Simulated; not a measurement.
# As11Pb3, r2SCAN: a self-consistent calculation at fixed positions

Program: an electronic-structure code (development build), plane waves with its own PAW datasets. The cell is a slab in vacuum. It was generated, and needn't be a real material.

## Input

Lengths are in Å, energies in eV and positions fractional. Keys for the starting density, mixing and convergence are left out.

```yaml
crystal:
  lattice:
    - [7.095597, 0.0, 0.0]
    - [3.29577, 7.300393, 0.0]
    - [0.0, 0.0, 17.629675]
  atoms:
    - { symbol: As, position: [0.617582, 0.819978, 0.092623] }
    - { symbol: As, position: [0.67078, 0.553344, 0.294489] }
    - { symbol: As, position: [0.532147, 0.776697, 0.377981] }
    - { symbol: As, position: [0.371506, 0.111496, 0.174987] }
    - { symbol: Pb, position: [0.166789, 0.003823, 0.281413] }
    - { symbol: As, position: [0.123282, 0.267569, 0.094998] }
    - { symbol: As, position: [0.334635, 0.775848, 0.092931] }
    - { symbol: As, position: [0.457789, 0.494181, 0.264806] }
    - { symbol: Pb, position: [0.96854, 0.567887, 0.161664] }
    - { symbol: Pb, position: [0.978138, 0.03541, 0.001133] }
    - { symbol: As, position: [0.536823, 0.450127, 0.046713] }
    - { symbol: As, position: [0.647045, 0.193679, 0.160419] }
    - { symbol: As, position: [0.157068, 0.726636, 0.202143] }
    - { symbol: As, position: [0.96252, 0.323466, 0.364993] }
kpoints:
  mp_grid: { grid: [3, 3, 1], shift: [0.0, 0.0, 0.0] }
magnetization:
  spin_polarized: false
scf:
  occupations: { method: fermi_dirac }
  lower_state_search: "off"
hamiltonian:
  pseudopotentials: { kind: paw }
  xc: r2scan
basis:
  ecutwfc: 500
```

## Result

- Free energy: -89259.9346 eV per cell, -6375.7096 eV per atom (its zero depends on the PAW datasets)
- Energy extrapolated to zero smearing: -89259.8059 eV per cell
- Valence electrons: 207
- k-points at the start of the run: 5
- Spin: not polarised

Electrons near each atom are the smooth valence density's integral over a sphere (radii in Å: As 1.40, Pb 1.40). The spheres may overlap, only waves up to 11 Å⁻¹ are summed, and the values aren't ionic charges.

| Atom | Electrons |
|---|---|
| As 1 | 14.14 |
| As 2 | 15.21 |
| As 3 | 13.99 |
| As 4 | 14.38 |
| Pb 5 | 12.04 |
| As 6 | 14.26 |
| As 7 | 14.33 |
| As 8 | 14.95 |
| Pb 9 | 12.30 |
| Pb 10 | 11.83 |
| As 11 | 13.76 |
| As 12 | 13.90 |
| As 13 | 14.43 |
| As 14 | 13.80 |

Long-wave Fourier components of the smooth valence density, as its integral over the cell times exp(-iG·r), in electrons:

| h k l | d, Å | Re | Im |
|---|---|---|---|
| 0 0 1 | 17.630 | 62.3 | -144 |
| 0 0 2 | 8.815 | -29.7 | -47.7 |
| 0 1 0 | 7.300 | -11.1 | 7.14 |
| 0 1 1 | 6.745 | 17.8 | 11.7 |
| 0 1 -1 | 6.745 | 2.95 | -18.5 |
| 1 0 0 | 6.467 | -20.8 | -11.2 |
| 1 1 0 | 6.294 | 17.7 | -45.9 |
| 1 0 1 | 6.072 | -16.5 | 7.24 |
| 1 0 -1 | 6.072 | 7.21 | -29.4 |
| 1 1 1 | 5.928 | -18.7 | 8.09 |
| 1 1 -1 | 5.928 | 41.2 | 19.5 |
| 0 0 3 | 5.877 | 4.14 | -28.3 |
| 0 1 2 | 5.622 | 13.7 | -13.6 |
| 0 1 -2 | 5.622 | 16.5 | 4.78 |

This state isn't known to be the ground state.
